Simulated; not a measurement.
# S2O4, PBE with spin-orbit coupling: a self-consistent calculation at fixed positions

Program: an electronic-structure code (development build), plane waves with its own PAW datasets. The cell matches entry 9010972 of the Crystallography Open Database, at 0.992 times its volume per atom.

## Input

Lengths are in Å, energies in eV and positions fractional. Keys for the starting density, mixing and convergence are left out.

```yaml
crystal:
  lattice:
    - [-6.05357722, 0.0, 0.0]
    - [0.0, -2.96196447, 3.06169392]
    - [0.0, 2.96196447, 3.06169392]
  atoms:
    - { symbol: S, position: [0.0, 0.0, 0.0] }
    - { symbol: S, position: [0.5, 0.5, 0.5] }
    - { symbol: O, position: [0.86, 0.968, 0.268] }
    - { symbol: O, position: [0.14, 0.268, 0.968] }
    - { symbol: O, position: [0.64, 0.468, 0.768] }
    - { symbol: O, position: [0.36, 0.768, 0.468] }
kpoints:
  mp_grid: { grid: [3, 4, 4], shift: [0.0, 0.0, 0.0] }
magnetization:
  noncollinear: true
  spin_orbit: true
scf:
  occupations: { method: cold, width: 0.1399 }
hamiltonian:
  pseudopotentials: { kind: paw_fr }
  xc: pbe
basis:
  ecutwfc: 420
```

## Result

- Free energy: -4069.9783 eV per cell, -678.3297 eV per atom (its zero depends on the PAW datasets)
- Energy extrapolated to zero smearing: -4069.9783 eV per cell
- Valence electrons: 36
- k-points at the start of the run: 14
- Spin: spinor wavefunctions, with every site's spin moment under 0.01 μB

Electrons near each atom are the smooth valence density's integral over a sphere (radii in Å: S 1.32, O 0.95). The spheres may overlap, only waves up to 11 Å⁻¹ are summed, and the values aren't ionic charges.

| Atom | Electrons |
|---|---|
| S 1 | 7.94 |
| S 2 | 7.94 |
| O 3 | 5.89 |
| O 4 | 5.89 |
| O 5 | 5.89 |
| O 6 | 5.89 |

Long-wave Fourier components of the smooth valence density, as its integral over the cell times exp(-iG·r), in electrons:

| h k l | d, Å | Re | Im |
|---|---|---|---|
| 1 0 1 | 3.482 | 11.1 | -4.73 |
| 1 0 -1 | 3.482 | 11.1 | 4.73 |
| 1 1 0 | 3.482 | 11.1 | -4.73 |
| 1 -1 0 | 3.482 | 11.1 | 4.73 |
| 0 1 1 | 3.062 | 6.33 | -17.6 |
| 2 0 0 | 3.027 | 1.56 | 0.00 |
| 0 1 -1 | 2.962 | -0.71 | 0.00 |
| 1 1 -1 | 2.661 | -12.0 | 0.00 |
| 1 -1 1 | 2.661 | 12.0 | 0.00 |
| 2 0 1 | 2.467 | 9.02 | -8.22 |
| 2 0 -1 | 2.467 | -9.02 | -8.22 |
| 2 1 0 | 2.467 | -9.02 | 8.22 |
| 2 -1 0 | 2.467 | 9.02 | 8.22 |
| 2 1 1 | 2.152 | 1.85 | 2.55 |

This state isn't known to be the ground state.
